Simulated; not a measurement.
# Zn2Cd2Br2S4, PBE: a self-consistent calculation at fixed positions

Program: an electronic-structure code (development build), plane waves with its own PAW datasets. The cell is a known structure type with other elements put in, at an estimated volume. It was generated, and needn't be a real material.

## Input

Lengths are in Å, energies in eV and positions fractional. Keys for the starting density, mixing and convergence are left out.

```yaml
crystal:
  lattice:
    - [0.0, 3.853664, 0.0]
    - [6.232427, -1.926832, 0.0]
    - [0.171907, 0.0, -9.204157]
  atoms:
    - { symbol: Zn, position: [0.28313, 0.56626, 0.30409] }
    - { symbol: Zn, position: [0.71687, 0.43374, 0.69591] }
    - { symbol: Cd, position: [0.0, 0.0, 0.5] }
    - { symbol: Cd, position: [0.0, 0.0, 0.0] }
    - { symbol: Br, position: [0.63792, 0.27584, 0.0724] }
    - { symbol: Br, position: [0.36208, 0.72416, 0.9276] }
    - { symbol: S, position: [0.9196, 0.8392, 0.2559] }
    - { symbol: S, position: [0.0804, 0.1608, 0.7441] }
    - { symbol: S, position: [0.3567, 0.7134, 0.5534] }
    - { symbol: S, position: [0.6433, 0.2866, 0.4466] }
kpoints:
  mp_grid: { grid: [5, 3, 2], shift: [0.0, 0.5, 0.5] }
magnetization:
  spin_polarized: false
scf:
  occupations: { method: fermi_dirac }
  lower_state_search: "off"
hamiltonian:
  pseudopotentials: { kind: paw }
  xc: pbe
basis:
  ecutwfc: 420
```

## Result

- Free energy: -32323.6769 eV per cell, -3232.3677 eV per atom (its zero depends on the PAW datasets)
- Energy extrapolated to zero smearing: -32323.5269 eV per cell
- Valence electrons: 102
- k-points at the start of the run: 15
- Spin: not polarised

Electrons near each atom are the smooth valence density's integral over a sphere (radii in Å: Zn 1.40, Cd 1.40, Br 1.40, S 1.32). The spheres may overlap, only waves up to 11 Å⁻¹ are summed, and the values aren't ionic charges.

| Atom | Electrons |
|---|---|
| Zn 1 | 10.87 |
| Zn 2 | 10.87 |
| Cd 3 | 18.81 |
| Cd 4 | 18.80 |
| Br 5 | 6.07 |
| Br 6 | 6.07 |
| S 7 | 5.26 |
| S 8 | 5.26 |
| S 9 | 5.17 |
| S 10 | 5.17 |

Long-wave Fourier components of the smooth valence density, as its integral over the cell times exp(-iG·r), in electrons:

| h k l | d, Å | Re | Im |
|---|---|---|---|
| 0 0 1 | 9.204 | -6.93 | 0.00 |
| 0 1 0 | 6.231 | 17.3 | 0.00 |
| 0 1 1 | 5.205 | 14.8 | 0.00 |
| 0 1 -1 | 5.116 | -1.64 | 0.00 |
| 0 0 2 | 4.602 | 21.6 | 0.00 |
| 0 1 2 | 3.735 | 30.5 | 0.00 |
| 1 0 0 | 3.682 | 23.0 | 0.00 |
| 1 -1 0 | 3.682 | 23.0 | 0.00 |
| 0 1 -2 | 3.669 | 44.4 | 0.00 |
| 1 0 1 | 3.425 | -8.65 | 0.00 |
| 1 -1 -1 | 3.425 | -8.65 | 0.00 |
| 1 0 -1 | 3.412 | 9.90 | 0.00 |
| 1 -1 1 | 3.412 | 9.90 | 0.00 |
| 0 2 0 | 3.116 | 25.7 | 0.00 |

This state isn't known to be the ground state.
